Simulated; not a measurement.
# Sr2MnO4, PBE +U: a self-consistent calculation at fixed positions

Program: an electronic-structure code (development build), plane waves with its own PAW datasets. The cell is strained, with displaced atoms. It was generated, and needn't be a real material.

## Input

Lengths are in Å, energies in eV and positions fractional. Keys for the starting density, mixing and convergence are left out.

```yaml
crystal:
  lattice:
    - [-0.011565, 3.706404, 1.7e-05]
    - [3.714299, -0.011565, -0.033408]
    - [1.906486, 1.847391, -6.136136]
  atoms:
    - { symbol: Sr, position: [0.355978, 0.346267, 0.271623] }
    - { symbol: Sr, position: [0.638181, 0.67405, 0.692881] }
    - { symbol: Mn, position: [0.005126, 0.984613, 0.993772] }
    - { symbol: O, position: [0.462572, 0.994486, 0.014743] }
    - { symbol: O, position: [0.984609, 0.490143, 0.000754] }
    - { symbol: O, position: [0.151805, 0.150246, 0.679153] }
    - { symbol: O, position: [0.820817, 0.857514, 0.328693] }
kpoints:
  mp_grid: { grid: [5, 5, 3], shift: [0.0, 0.5, 0.5] }
magnetization:
  spin_polarized: true
scf:
  occupations: { method: fermi_dirac }
hamiltonian:
  pseudopotentials: { kind: paw }
  xc: pbe
  hubbard:
    projectors: all-electron-ortho-atomic
    sites: [{ species: Mn, l: d, u_eff: 5.66 }]
basis:
  ecutwfc: 420
```

## Result

- Free energy: -13259.6591 eV per cell, -1894.2370 eV per atom (its zero depends on the PAW datasets)
- Energy extrapolated to zero smearing: -13259.6554 eV per cell
- Valence electrons: 59
- k-points at the start of the run: 38
- Spin: collinear
- Total spin moment of the cell: about 3.0 μB

Electrons near each atom are the smooth valence density's integral over a sphere (radii in Å: Sr 1.40, Mn 1.40, O 0.95). The spheres may overlap, only waves up to 11 Å⁻¹ are summed, and the values aren't ionic charges. The spin moments are the program's own, from other spheres that don't overlap.

| Atom | Electrons | Spin moment, μB |
|---|---|---|
| Sr 1 | 8.27 | 0.00 |
| Sr 2 | 8.25 | 0.00 |
| Mn 3 | 16.04 | 2.61 |
| O 4 | 5.85 | -0.02 |
| O 5 | 5.82 | -0.03 |
| O 6 | 5.68 | -0.07 |
| O 7 | 5.68 | -0.09 |

Eigenvalues of the Hubbard occupation matrices (spin up; spin down):

- Mn 3 3d: 0.51 0.60 0.99 0.99 1.00; 0.12 0.12 0.13 0.29 0.30

Long-wave Fourier components of the smooth valence density, as its integral over the cell times exp(-iG·r), in electrons:

| h k l | d, Å | Re | Im |
|---|---|---|---|
| 0 0 1 | 6.119 | 15.6 | -0.37 |
| 0 1 1 | 3.572 | 7.39 | 0.34 |
| 1 0 1 | 3.547 | 9.84 | -0.72 |
| 1 0 0 | 3.547 | 9.12 | -0.74 |
| 0 1 0 | 3.536 | 11.3 | 1.17 |
| 0 0 2 | 3.059 | 5.55 | -1.65 |
| 0 1 2 | 2.771 | 8.05 | 2.62 |
| 1 0 2 | 2.743 | 8.54 | 2.13 |
| 1 0 -1 | 2.743 | 8.82 | -3.30 |
| 0 1 -1 | 2.722 | 8.92 | -0.58 |
| 1 -1 0 | 2.632 | 17.0 | -0.66 |
| 1 1 1 | 2.615 | 17.1 | 0.41 |
| 1 -1 -1 | 2.429 | -3.82 | -3.32 |
| 1 1 2 | 2.416 | -3.94 | 0.12 |

This state isn't known to be the ground state.
